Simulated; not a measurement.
# Ce4Ag4Ge4, PBE: a self-consistent calculation at fixed positions

Program: an electronic-structure code (development build), plane waves with its own PAW datasets. The cell is strained, with displaced atoms. It was generated, and needn't be a real material.

## Input

Lengths are in Å, energies in eV and positions fractional. Keys for the starting density, mixing and convergence are left out.

```yaml
crystal:
  lattice:
    - [6.895795, 3.971268, -0.014758]
    - [-2.297087, 3.96865, 0.006036]
    - [-0.017642, 0.00164, 7.770688]
  atoms:
    - { symbol: Ce, position: [0.003693, 0.990564, 0.237896] }
    - { symbol: Ce, position: [0.500161, 0.472431, 0.243447] }
    - { symbol: Ce, position: [0.010011, 0.998034, 0.747199] }
    - { symbol: Ce, position: [0.504892, 0.490904, 0.735557] }
    - { symbol: Ag, position: [0.16442, 0.50693, 0.99524] }
    - { symbol: Ag, position: [0.655914, 0.013958, 0.0014] }
    - { symbol: Ag, position: [0.336757, 0.985135, 0.503705] }
    - { symbol: Ag, position: [0.832487, 0.53193, 0.518735] }
    - { symbol: Ge, position: [0.159515, 0.492818, 0.453074] }
    - { symbol: Ge, position: [0.654706, 0.008382, 0.450093] }
    - { symbol: Ge, position: [0.324951, 0.992941, 0.969166] }
    - { symbol: Ge, position: [0.844263, 0.497862, 0.96052] }
kpoints:
  mp_grid: { grid: [3, 4, 3], shift: [0.0, 0.5, 0.0] }
magnetization:
  spin_polarized: false
scf:
  occupations: { method: fermi_dirac }
  lower_state_search: "off"
hamiltonian:
  pseudopotentials: { kind: paw }
  xc: pbe
basis:
  ecutwfc: 420
```

## Result

- Free energy: -73850.5426 eV per cell, -6154.2119 eV per atom (its zero depends on the PAW datasets)
- Energy extrapolated to zero smearing: -73849.9664 eV per cell
- Valence electrons: 180
- k-points at the start of the run: 18
- Spin: not polarised

Electrons near each atom are the smooth valence density's integral over a sphere (radii in Å: Ce 1.40, Ag 1.40, Ge 1.40). The spheres may overlap, only waves up to 11 Å⁻¹ are summed, and the values aren't ionic charges.

| Atom | Electrons |
|---|---|
| Ce 1 | 9.28 |
| Ce 2 | 9.28 |
| Ce 3 | 9.31 |
| Ce 4 | 9.26 |
| Ag 5 | 18.24 |
| Ag 6 | 18.12 |
| Ag 7 | 18.19 |
| Ag 8 | 18.13 |
| Ge 9 | 12.92 |
| Ge 10 | 12.96 |
| Ge 11 | 12.97 |
| Ge 12 | 12.94 |

Long-wave Fourier components of the smooth valence density, as its integral over the cell times exp(-iG·r), in electrons:

| h k l | d, Å | Re | Im |
|---|---|---|---|
| 1 0 0 | 7.957 | -0.19 | -1.86 |
| 0 0 1 | 7.771 | 0.76 | 0.75 |
| 1 0 -1 | 5.570 | 3.10 | -3.25 |
| 1 0 1 | 5.549 | 1.08 | 0.75 |
| 0 1 0 | 4.585 | 0.32 | 1.91 |
| 2 0 0 | 3.979 | -20.1 | -3.62 |
| 1 -1 0 | 3.977 | -28.8 | -5.28 |
| 1 1 0 | 3.969 | -27.0 | 1.93 |
| 0 1 1 | 3.954 | -0.68 | -6.35 |
| 0 1 -1 | 3.945 | 1.85 | -0.82 |
| 0 0 2 | 3.885 | 70.5 | 15.7 |
| 2 0 -1 | 3.547 | 10.2 | -12.3 |
| 1 -1 -1 | 3.546 | -13.8 | 12.6 |
| 2 0 1 | 3.536 | -11.0 | -14.1 |

This state isn't known to be the ground state.
